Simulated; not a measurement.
# SrTl, a composed functional: a self-consistent calculation at fixed positions

Program: an electronic-structure code (development build), plane waves with its own PAW datasets. The cell is a known structure type with other elements put in, then strained and with its atoms displaced. It was generated, and needn't be a real material.

## Input

Lengths are in Å, energies in eV and positions fractional. Keys for the starting density, mixing and convergence are left out.

```yaml
crystal:
  lattice:
    - [3.83975, 0.044645, 0.027535]
    - [0.044645, 3.778626, 0.001078]
    - [0.027535, 0.001078, 3.831273]
  atoms:
    - { symbol: Sr, position: [0.497856, 0.509003, 0.53455] }
    - { symbol: Tl, position: [0.949091, 0.021049, 0.005621] }
kpoints:
  mp_grid: { grid: [5, 5, 5], shift: [0.0, 0.5, 0.5] }
magnetization:
  spin_polarized: false
scf:
  occupations: { method: fermi_dirac }
  lower_state_search: "off"
hamiltonian:
  pseudopotentials: { kind: paw }
  xc:
    exchange: { pbe: { weight: 1.0, kappa: 1.134, mu: 0.1099 } }
    correlation: { pbe: { weight: 1.0, beta: 0.0786 } }
basis:
  ecutwfc: 420
```

## Result

- Free energy: -14724.9717 eV per cell, -7362.4858 eV per atom (its zero depends on the PAW datasets)
- Energy extrapolated to zero smearing: -14724.9585 eV per cell
- Valence electrons: 23
- k-points at the start of the run: 63
- Spin: not polarised

Electrons near each atom are the smooth valence density's integral over a sphere (radii in Å: Sr 1.40, Tl 1.40). The spheres may overlap, only waves up to 11 Å⁻¹ are summed, and the values aren't ionic charges.

| Atom | Electrons |
|---|---|
| Sr 1 | 8.13 |
| Tl 2 | 11.40 |

Long-wave Fourier components of the smooth valence density, as its integral over the cell times exp(-iG·r), in electrons:

| h k l | d, Å | Re | Im |
|---|---|---|---|
| 1 0 0 | 3.839 | 2.33 | 2.66 |
| 0 0 1 | 3.831 | 2.87 | 0.97 |
| 0 1 0 | 3.778 | 2.65 | -0.80 |
| 1 0 1 | 2.731 | 9.87 | 0.92 |
| 1 1 0 | 2.725 | 10.1 | 0.97 |
| 1 0 -1 | 2.692 | 9.53 | 3.01 |
| 0 1 1 | 2.690 | 9.76 | -2.08 |
| 0 1 -1 | 2.689 | 9.91 | 0.05 |
| 1 -1 0 | 2.662 | 9.26 | 2.88 |
| 1 1 1 | 2.231 | 1.56 | 1.47 |
| 1 1 -1 | 2.209 | 1.44 | 0.47 |
| 1 -1 1 | 2.196 | 1.14 | 2.22 |
| 1 -1 -1 | 2.176 | 1.09 | 1.22 |
| 2 0 0 | 1.919 | 4.85 | 2.15 |

This state isn't known to be the ground state.
